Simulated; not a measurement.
# CsHgN3O6, a composed functional: a self-consistent calculation at fixed positions

Program: an electronic-structure code (development build), plane waves with its own PAW datasets. The cell matches entry 1010350 of the Crystallography Open Database, at 1.041 times its volume per atom.

## Input

Lengths are in Å, energies in eV and positions fractional. Keys for the starting density, mixing and convergence are left out.

```yaml
crystal:
  lattice:
    - [5.549418, 0.0, 0.0]
    - [0.0, 5.549418, 0.0]
    - [0.0, 0.0, 5.549418]
  atoms:
    - { symbol: Cs, position: [0.0, 0.0, 0.0] }
    - { symbol: Hg, position: [0.5, 0.5, 0.5] }
    - { symbol: "N", position: [0.0, 0.5, 0.5] }
    - { symbol: "N", position: [0.5, 0.0, 0.5] }
    - { symbol: "N", position: [0.5, 0.5, 0.0] }
    - { symbol: O, position: [0.0, 0.24, 0.5] }
    - { symbol: O, position: [0.0, 0.76, 0.5] }
    - { symbol: O, position: [0.5, 0.0, 0.24] }
    - { symbol: O, position: [0.5, 0.0, 0.76] }
    - { symbol: O, position: [0.24, 0.5, 0.0] }
    - { symbol: O, position: [0.76, 0.5, 0.0] }
kpoints:
  mp_grid: { grid: [3, 3, 3], shift: [0.5, 0.5, 0.5] }
magnetization:
  spin_polarized: false
scf:
  occupations: { method: fermi_dirac }
  lower_state_search: "off"
hamiltonian:
  pseudopotentials: { kind: paw }
  xc:
    exchange: { pbe: { weight: 1.0, kappa: 0.655, mu: 0.2021 } }
    correlation: lda
basis:
  ecutwfc: 420
```

## Result

- Free energy: -24170.0273 eV per cell, -2197.2752 eV per atom (its zero depends on the PAW datasets)
- Energy extrapolated to zero smearing: -24169.7524 eV per cell
- Valence electrons: 80
- k-points at the start of the run: 4
- Spin: not polarised

Electrons near each atom are the smooth valence density's integral over a sphere (radii in Å: Cs 1.40, Hg 1.40, N 1.02, O 0.95). The spheres may overlap, only waves up to 11 Å⁻¹ are summed, and the values aren't ionic charges.

| Atom | Electrons |
|---|---|
| Cs 1 | 6.72 |
| Hg 2 | 18.46 |
| N 3 | 4.89 |
| N 4 | 4.89 |
| N 5 | 4.89 |
| O 6 | 5.50 |
| O 7 | 5.50 |
| O 8 | 5.50 |
| O 9 | 5.50 |
| O 10 | 5.50 |
| O 11 | 5.50 |

Long-wave Fourier components of the smooth valence density, as its integral over the cell times exp(-iG·r), in electrons:

| h k l | d, Å | Re | Im |
|---|---|---|---|
| 0 0 1 | 5.549 | -14.4 | 0.00 |
| 0 1 0 | 5.549 | -14.4 | 0.00 |
| 1 0 0 | 5.549 | -14.4 | 0.00 |
| 0 1 1 | 3.924 | 5.97 | 0.00 |
| 0 1 -1 | 3.924 | 5.97 | 0.00 |
| 1 0 1 | 3.924 | 5.97 | 0.00 |
| 1 0 -1 | 3.924 | 5.97 | 0.00 |
| 1 1 0 | 3.924 | 5.97 | 0.00 |
| 1 -1 0 | 3.924 | 5.97 | 0.00 |
| 1 1 1 | 3.204 | -1.72 | 0.00 |
| 1 1 -1 | 3.204 | -1.72 | 0.00 |
| 1 -1 1 | 3.204 | -1.72 | 0.00 |
| 1 -1 -1 | 3.204 | -1.72 | 0.00 |
| 0 0 2 | 2.775 | 30.8 | 0.00 |

This state isn't known to be the ground state.
